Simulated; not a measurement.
# VSe5AgPdP2, r2SCAN: a self-consistent calculation at fixed positions

Program: an electronic-structure code (development build), plane waves with its own PAW datasets. The cell is a crystal's, with a point defect. It was generated, and needn't be a real material.

## Input

Lengths are in Å, energies in eV and positions fractional. Keys for the starting density, mixing and convergence are left out.

```yaml
crystal:
  lattice:
    - [6.282236, -0.040643, 0.008029]
    - [3.17644, -5.464123, 0.054015]
    - [1.99348, 0.047696, -6.639744]
  atoms:
    - { symbol: V, position: [0.338094, 0.346233, 0.996782] }
    - { symbol: Se, position: [0.389462, 0.653855, 0.741339] }
    - { symbol: Se, position: [0.958749, 0.658592, 0.269666] }
    - { symbol: Ag, position: [0.672865, 0.648872, 0.002378] }
    - { symbol: Se, position: [0.727307, 0.049836, 0.747908] }
    - { symbol: Pd, position: [0.238165, 0.058439, 0.248952] }
    - { symbol: P, position: [0.05323, 0.005059, 0.840114] }
    - { symbol: P, position: [0.96119, 0.989876, 0.164879] }
    - { symbol: Se, position: [0.563821, 0.329657, 0.258745] }
    - { symbol: Se, position: [0.123738, 0.325725, 0.751468] }
kpoints:
  mp_grid: { grid: [4, 4, 3], shift: [0.5, 0.0, 0.0] }
magnetization:
  spin_polarized: false
scf:
  occupations: { method: fermi_dirac }
  lower_state_search: "off"
hamiltonian:
  pseudopotentials: { kind: paw }
  xc: r2scan
basis:
  ecutwfc: 500
```

## Result

- Free energy: -46417.1668 eV per cell, -4641.7167 eV per atom (its zero depends on the PAW datasets)
- Energy extrapolated to zero smearing: -46417.0236 eV per cell
- Valence electrons: 140
- k-points at the start of the run: 24
- Spin: not polarised

Electrons near each atom are the smooth valence density's integral over a sphere (radii in Å: V 1.40, Se 1.40, Ag 1.40, Pd 1.40, P 1.39). The spheres may overlap, only waves up to 11 Å⁻¹ are summed, and the values aren't ionic charges.

| Atom | Electrons |
|---|---|
| V 1 | 12.16 |
| Se 2 | 15.17 |
| Se 3 | 15.16 |
| Ag 4 | 17.96 |
| Se 5 | 15.16 |
| Pd 6 | 17.30 |
| P 7 | 5.17 |
| P 8 | 5.17 |
| Se 9 | 15.07 |
| Se 10 | 15.11 |

Long-wave Fourier components of the smooth valence density, as its integral over the cell times exp(-iG·r), in electrons:

| h k l | d, Å | Re | Im |
|---|---|---|---|
| 0 0 1 | 6.641 | 29.7 | -1.75 |
| 0 1 0 | 5.443 | -9.85 | -6.98 |
| 1 1 0 | 5.307 | -6.32 | 3.80 |
| 1 0 0 | 5.228 | -7.71 | -6.33 |
| 1 1 1 | 4.748 | -9.36 | -0.58 |
| 1 0 1 | 4.745 | -9.61 | -0.23 |
| 0 1 -1 | 4.248 | -9.98 | 3.80 |
| 0 1 1 | 4.173 | -10.5 | 1.44 |
| 1 1 -1 | 3.727 | -6.77 | -11.4 |
| 1 0 -1 | 3.674 | -9.68 | 7.91 |
| 0 0 2 | 3.321 | -49.1 | 2.42 |
| 1 0 2 | 3.201 | -11.6 | 15.9 |
| 1 1 2 | 3.186 | -12.4 | -13.4 |
| 1 2 0 | 3.132 | 20.7 | 0.65 |

This state isn't known to be the ground state.
